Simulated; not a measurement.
# S4Na2Cr2, r2SCAN +U: a self-consistent calculation at fixed positions

Program: an electronic-structure code (development build), plane waves with its own PAW datasets. The cell matches entry 1539842 of the Crystallography Open Database, at 1.049 times its volume per atom.

## Input

Lengths are in Å, energies in eV and positions fractional. Keys for the starting density, mixing and convergence are left out.

```yaml
crystal:
  lattice:
    - [0.0, 2.05907052, 13.25634983]
    - [-1.78320689, -1.02953526, 13.25634983]
    - [1.78320689, -1.02953526, 13.25634983]
  atoms:
    - { symbol: S, position: [0.132, 0.132, 0.132] }
    - { symbol: S, position: [0.632, 0.632, 0.632] }
    - { symbol: S, position: [0.368, 0.368, 0.368] }
    - { symbol: S, position: [0.868, 0.868, 0.868] }
    - { symbol: Na, position: [0.25, 0.25, 0.25] }
    - { symbol: Na, position: [0.75, 0.75, 0.75] }
    - { symbol: Cr, position: [0.0, 0.0, 0.0] }
    - { symbol: Cr, position: [0.5, 0.5, 0.5] }
kpoints:
  mp_grid: { grid: [6, 6, 6], shift: [0.5, 0.5, 0.5] }
magnetization:
  spin_polarized: true
scf:
  occupations: { method: cold, width: 0.257 }
hamiltonian:
  pseudopotentials: { kind: paw }
  xc: r2scan
  hubbard:
    projectors: all-electron-ortho-atomic
    sites: [{ species: Cr, l: d, u: 5.29, j: 0.87 }]
basis:
  ecutwfc: 500
```

## Result

- Free energy: -13371.7031 eV per cell, -1671.4629 eV per atom (its zero depends on the PAW datasets)
- Energy extrapolated to zero smearing: -13371.7031 eV per cell
- Valence electrons: 70
- k-points at the start of the run: 28
- Spin: collinear
- Total spin moment of the cell: about 6.0 μB

Electrons near each atom are the smooth valence density's integral over a sphere (radii in Å: S 1.32, Na 1.40, Cr 1.40). The spheres may overlap, only waves up to 11 Å⁻¹ are summed, and the values aren't ionic charges. The spin moments are the program's own, from other spheres that don't overlap.

| Atom | Electrons | Spin moment, μB |
|---|---|---|
| S 1 | 5.45 | -0.12 |
| S 2 | 5.45 | -0.12 |
| S 3 | 5.45 | -0.12 |
| S 4 | 5.45 | -0.12 |
| Na 5 | 8.31 | -0.01 |
| Na 6 | 8.31 | -0.01 |
| Cr 7 | 13.11 | 2.96 |
| Cr 8 | 13.11 | 2.96 |

Long-wave Fourier components of the smooth valence density, as its integral over the cell times exp(-iG·r), in electrons:

| h k l | d, Å | Re | Im |
|---|---|---|---|
| 2 2 2 | 6.628 | 14.1 | 0.00 |
| 4 4 4 | 3.314 | 22.6 | 0.00 |
| 1 0 1 | 3.052 | 4.40 | 0.00 |
| 1 1 0 | 3.052 | 4.40 | 0.00 |
| 0 1 1 | 3.052 | 4.40 | 0.00 |
| 1 1 2 | 2.950 | 21.3 | 0.00 |
| 1 2 1 | 2.950 | 21.3 | 0.00 |
| 2 1 1 | 2.950 | 21.3 | 0.00 |
| 3 2 3 | 2.623 | 37.1 | 0.00 |
| 3 3 2 | 2.623 | 37.1 | 0.00 |
| 2 3 3 | 2.623 | 37.1 | 0.00 |
| 3 3 4 | 2.439 | 0.97 | 0.00 |
| 3 4 3 | 2.439 | 0.97 | 0.00 |
| 4 3 3 | 2.439 | 0.97 | 0.00 |

This state isn't known to be the ground state.
